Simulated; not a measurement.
# PdBe17O18, PBE: a self-consistent calculation at fixed positions

Program: an electronic-structure code (development build), plane waves with its own PAW datasets. The cell is a crystal's, with a point defect. It was generated, and needn't be a real material.

## Input

Lengths are in Å, energies in eV and positions fractional. Keys for the starting density, mixing and convergence are left out.

```yaml
crystal:
  lattice:
    - [8.05597836, 0.0, 0.0]
    - [-4.02798918, 6.97668192, 0.0]
    - [0.0, 0.0, 4.33680169]
  atoms:
    - { symbol: Pd, position: [0.111111111, 0.888888889, 0.0], spin: 2.0 }
    - { symbol: Be, position: [0.111111111, 0.222222222, 0.0] }
    - { symbol: Be, position: [0.111111111, 0.555555556, 0.0] }
    - { symbol: Be, position: [0.444444444, 0.888888889, 0.0] }
    - { symbol: Be, position: [0.444444444, 0.222222222, 0.0] }
    - { symbol: Be, position: [0.444444444, 0.555555556, 0.0] }
    - { symbol: Be, position: [0.777777778, 0.888888889, 0.0] }
    - { symbol: Be, position: [0.777777778, 0.222222222, 0.0] }
    - { symbol: Be, position: [0.777777778, 0.555555556, 0.0] }
    - { symbol: Be, position: [0.222222222, 0.777777778, 0.5] }
    - { symbol: Be, position: [0.222222222, 0.111111111, 0.5] }
    - { symbol: Be, position: [0.222222222, 0.444444444, 0.5] }
    - { symbol: Be, position: [0.555555556, 0.777777778, 0.5] }
    - { symbol: Be, position: [0.555555556, 0.111111111, 0.5] }
    - { symbol: Be, position: [0.555555556, 0.444444444, 0.5] }
    - { symbol: Be, position: [0.888888889, 0.777777778, 0.5] }
    - { symbol: Be, position: [0.888888889, 0.111111111, 0.5] }
    - { symbol: Be, position: [0.888888889, 0.444444444, 0.5] }
    - { symbol: O, position: [0.111111111, 0.888888889, 0.370666013] }
    - { symbol: O, position: [0.111111111, 0.222222222, 0.379] }
    - { symbol: O, position: [0.111111111, 0.555555556, 0.379] }
    - { symbol: O, position: [0.444444444, 0.888888889, 0.379] }
    - { symbol: O, position: [0.444444444, 0.222222222, 0.379] }
    - { symbol: O, position: [0.444444444, 0.555555556, 0.379] }
    - { symbol: O, position: [0.777777778, 0.888888889, 0.379] }
    - { symbol: O, position: [0.777777778, 0.222222222, 0.379] }
    - { symbol: O, position: [0.777777778, 0.555555556, 0.379] }
    - { symbol: O, position: [0.219768691, 0.780231309, 0.881671895] }
    - { symbol: O, position: [0.219768691, 0.106204049, 0.881671895] }
    - { symbol: O, position: [0.222222222, 0.444444444, 0.879] }
    - { symbol: O, position: [0.555555556, 0.777777778, 0.879] }
    - { symbol: O, position: [0.555555556, 0.111111111, 0.879] }
    - { symbol: O, position: [0.555555556, 0.444444444, 0.879] }
    - { symbol: O, position: [0.893795951, 0.780231309, 0.881671895] }
    - { symbol: O, position: [0.888888889, 0.111111111, 0.879] }
    - { symbol: O, position: [0.888888889, 0.444444444, 0.879] }
kpoints:
  mp_grid: { grid: [3, 3, 4], shift: [0.0, 0.0, 0.5] }
magnetization:
  spin_polarized: true
scf:
  occupations: { method: fermi_dirac }
hamiltonian:
  pseudopotentials: { kind: paw }
  xc: pbe
basis:
  ecutwfc: 420
```

## Result

- Free energy: -18792.6161 eV per cell, -522.0171 eV per atom (its zero depends on the PAW datasets)
- Energy extrapolated to zero smearing: -18792.5447 eV per cell
- Valence electrons: 160
- k-points at the start of the run: 8
- Spin: collinear
- Total spin moment of the cell: about 1.0 μB

Electrons near each atom are the smooth valence density's integral over a sphere (radii in Å: Pd 1.40, Be 1.31, O 0.95). The spheres may overlap, only waves up to 11 Å⁻¹ are summed, and the values aren't ionic charges. The spin moments are the program's own, from other spheres that don't overlap.

| Atom | Electrons | Spin moment, μB |
|---|---|---|
| Pd 1 | 22.02 | 0.30 |
| Be 2 | 4.56 | 0.00 |
| Be 3 | 4.56 | 0.00 |
| Be 4 | 4.56 | 0.00 |
| Be 5 | 4.56 | 0.00 |
| Be 6 | 4.57 | 0.00 |
| Be 7 | 4.56 | 0.00 |
| Be 8 | 4.57 | 0.00 |
| Be 9 | 4.56 | 0.00 |
| Be 10 | 4.55 | 0.00 |
| Be 11 | 4.55 | 0.00 |
| Be 12 | 4.57 | 0.00 |
| Be 13 | 4.57 | 0.00 |
| Be 14 | 4.57 | 0.00 |
| Be 15 | 4.57 | 0.00 |
| Be 16 | 4.55 | 0.00 |
| Be 17 | 4.57 | 0.00 |
| Be 18 | 4.57 | 0.00 |
| O 19 | 6.26 | 0.02 |
| O 20 | 5.95 | 0.00 |
| O 21 | 5.95 | 0.00 |
| O 22 | 5.95 | 0.00 |
| O 23 | 5.95 | 0.00 |
| O 24 | 5.95 | 0.00 |
| O 25 | 5.95 | 0.00 |
| O 26 | 5.95 | 0.00 |
| O 27 | 5.95 | 0.00 |
| O 28 | 6.30 | 0.07 |
| O 29 | 6.30 | 0.07 |
| O 30 | 5.95 | 0.01 |
| O 31 | 5.95 | 0.01 |
| O 32 | 5.95 | 0.00 |
| O 33 | 5.95 | 0.01 |
| O 34 | 6.30 | 0.07 |
| O 35 | 5.95 | 0.00 |
| O 36 | 5.95 | 0.00 |

Long-wave Fourier components of the smooth valence density, as its integral over the cell times exp(-iG·r), in electrons:

| h k l | d, Å | Re | Im |
|---|---|---|---|
| 0 1 0 | 6.977 | 11.6 | 9.62 |
| 1 0 0 | 6.977 | 11.6 | -9.62 |
| 1 -1 0 | 6.977 | 2.54 | -14.9 |
| 0 0 1 | 4.337 | 13.7 | -0.33 |
| 1 1 0 | 4.028 | 13.2 | 0.00 |
| 1 -2 0 | 4.028 | -6.61 | -11.5 |
| 2 -1 0 | 4.028 | -6.61 | -11.5 |
| 0 1 1 | 3.683 | 9.97 | 8.17 |
| 0 1 -1 | 3.683 | 9.75 | 8.27 |
| 1 0 1 | 3.683 | 9.75 | -8.27 |
| 1 0 -1 | 3.683 | 9.97 | -8.17 |
| 1 -1 1 | 3.683 | 2.09 | -12.7 |
| 1 -1 -1 | 3.683 | 2.29 | -12.6 |
| 0 2 0 | 3.488 | 2.46 | 12.1 |

This state isn't known to be the ground state.
